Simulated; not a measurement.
# Ta2S6Ag2, r2SCAN: a self-consistent calculation at fixed positions

Program: an electronic-structure code (development build), plane waves with its own PAW datasets. The cell matches entry 1509528 of the Crystallography Open Database, at 1.001 times its volume per atom.

## Input

Lengths are in Å, energies in eV and positions fractional. Keys for the starting density, mixing and convergence are left out.

```yaml
crystal:
  lattice:
    - [3.376469, 0.0, 0.0]
    - [1.688234, -7.032418, 0.0]
    - [0.0, 0.0, -7.750824]
  atoms:
    - { symbol: Ta, position: [0.2621, 0.4758, 0.75], spin: 0.1 }
    - { symbol: Ta, position: [0.7379, 0.5242, 0.25], spin: 0.1 }
    - { symbol: S, position: [0.893, 0.214, 0.75], spin: 0.1 }
    - { symbol: S, position: [0.107, 0.786, 0.25], spin: 0.1 }
    - { symbol: Ag, position: [0.0, 0.0, 0.5], spin: 0.1 }
    - { symbol: Ag, position: [0.0, 0.0, 0.0], spin: 0.1 }
    - { symbol: S, position: [0.672, 0.656, 0.575], spin: 0.1 }
    - { symbol: S, position: [0.328, 0.344, 0.075], spin: 0.1 }
    - { symbol: S, position: [0.328, 0.344, 0.425], spin: 0.1 }
    - { symbol: S, position: [0.672, 0.656, 0.925], spin: 0.1 }
kpoints:
  mp_grid: { grid: [6, 3, 3], shift: [0.0, 0.5, 0.0] }
magnetization:
  spin_polarized: true
scf:
  occupations: { method: fermi_dirac, width: 0.0202 }
hamiltonian:
  pseudopotentials: { kind: paw }
  xc: r2scan
basis:
  ecutwfc: 500
total_charge: -1.0
```

## Result

- Free energy: -40527.5130 eV per cell, -4052.7513 eV per atom (its zero depends on the PAW datasets)
- Energy extrapolated to zero smearing: -40527.5122 eV per cell
- Valence electrons: 101
- k-points at the start of the run: 20
- Spin: collinear, with every site's spin moment under 0.01 μB

Electrons near each atom are the smooth valence density's integral over a sphere (radii in Å: Ta 1.40, S 1.32, Ag 1.40). The spheres may overlap, only waves up to 11 Å⁻¹ are summed, and the values aren't ionic charges.

| Atom | Electrons |
|---|---|
| Ta 1 | 11.32 |
| Ta 2 | 11.32 |
| S 3 | 5.60 |
| S 4 | 5.60 |
| Ag 5 | 18.07 |
| Ag 6 | 18.07 |
| S 7 | 5.53 |
| S 8 | 5.53 |
| S 9 | 5.53 |
| S 10 | 5.53 |

Long-wave Fourier components of the smooth valence density, as its integral over the cell times exp(-iG·r), in electrons:

| h k l | d, Å | Re | Im |
|---|---|---|---|
| 0 1 0 | 7.032 | 3.57 | 0.00 |
| 0 1 1 | 5.208 | 5.06 | 0.00 |
| 0 1 -1 | 5.208 | -5.06 | 0.00 |
| 0 0 2 | 3.875 | 14.0 | 0.00 |
| 0 2 0 | 3.516 | 31.5 | 0.00 |
| 0 1 2 | 3.394 | 36.5 | 0.00 |
| 0 1 -2 | 3.394 | 36.5 | 0.00 |
| 1 0 0 | 3.283 | 24.8 | 0.00 |
| 1 1 0 | 3.283 | 24.8 | 0.00 |
| 0 2 1 | 3.202 | 3.24 | 0.00 |
| 0 2 -1 | 3.202 | -3.24 | 0.00 |
| 1 0 1 | 3.023 | 5.50 | 0.00 |
| 1 0 -1 | 3.023 | -5.50 | 0.00 |
| 1 1 1 | 3.023 | -5.50 | 0.00 |

This state isn't known to be the ground state.
